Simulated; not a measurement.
# Ti2N2Br2, LC-ωPBE: a self-consistent calculation at fixed positions

Program: an electronic-structure code (development build), plane waves with its own PAW datasets. The cell is strained, with displaced atoms. It was generated, and needn't be a real material.

## Input

Lengths are in Å, energies in eV and positions fractional. Keys for the starting density, mixing and convergence are left out.

```yaml
crystal:
  lattice:
    - [3.878741, -0.011937, 0.011385]
    - [-0.01018, 3.26123, -0.023588]
    - [0.024156, -0.058684, 7.909831]
  atoms:
    - { symbol: Ti, position: [0.954117, 0.507843, 0.096025] }
    - { symbol: Ti, position: [0.485125, 0.039449, 0.915282] }
    - { symbol: "N", position: [0.97975, 0.973554, 0.929996] }
    - { symbol: "N", position: [0.508909, 0.516066, 0.060224] }
    - { symbol: Br, position: [0.984325, 0.052495, 0.328886] }
    - { symbol: Br, position: [0.514386, 0.488478, 0.659965] }
kpoints:
  mp_grid: { grid: [3, 4, 1], shift: [0, 0, 0] }
magnetization:
  spin_polarized: false
scf:
  occupations: { method: fermi_dirac }
hamiltonian:
  pseudopotentials: { kind: paw }
  xc: lc_wpbe
basis:
  ecutwfc: 420
```

## Result

The hybrid ran on the mesh above. Its free energy and density were then corrected to a 5×6×3 mesh, by adding the change that a PBE run showed between the two meshes.

- Free energy: -11344.5668 eV per cell, -1890.7611 eV per atom (its zero depends on the PAW datasets)
- Valence electrons: 48
- k-points at the start of the run: 7
- Spin: not polarised

Electrons near each atom are the smooth valence density's integral over a sphere (radii in Å: Ti 1.40, N 1.02, Br 1.40). The spheres may overlap, only waves up to 11 Å⁻¹ are summed, and the values aren't ionic charges.

| Atom | Electrons |
|---|---|
| Ti 1 | 11.84 |
| Ti 2 | 11.69 |
| N 3 | 5.05 |
| N 4 | 5.20 |
| Br 5 | 6.25 |
| Br 6 | 6.18 |

Long-wave Fourier components of the smooth valence density, as the integral over the cell of the density times exp(-iG·r), in electrons:

| h k l | d, Å | Re | Im |
|---|---|---|---|
| 0 0 1 | 7.909 | 20.8 | -0.55 |
| 0 0 2 | 3.954 | 8.61 | -0.53 |
| 1 0 0 | 3.879 | -0.31 | 3.19 |
| 1 0 1 | 3.491 | 1.17 | -9.84 |
| 1 0 -1 | 3.474 | -1.97 | 13.0 |
| 0 1 0 | 3.261 | -0.46 | -1.86 |
| 0 1 -1 | 3.030 | -0.09 | -5.21 |
| 0 1 1 | 2.999 | 0.51 | 5.56 |
| 1 0 2 | 2.777 | 0.59 | -2.35 |
| 1 0 -2 | 2.761 | -3.69 | 3.52 |
| 0 0 3 | 2.636 | 4.90 | 0.83 |
| 0 1 -2 | 2.534 | -1.59 | -18.2 |
| 1 -1 0 | 2.504 | -1.97 | -3.59 |
| 0 1 2 | 2.498 | 2.00 | 18.6 |

This state isn't known to be the ground state.
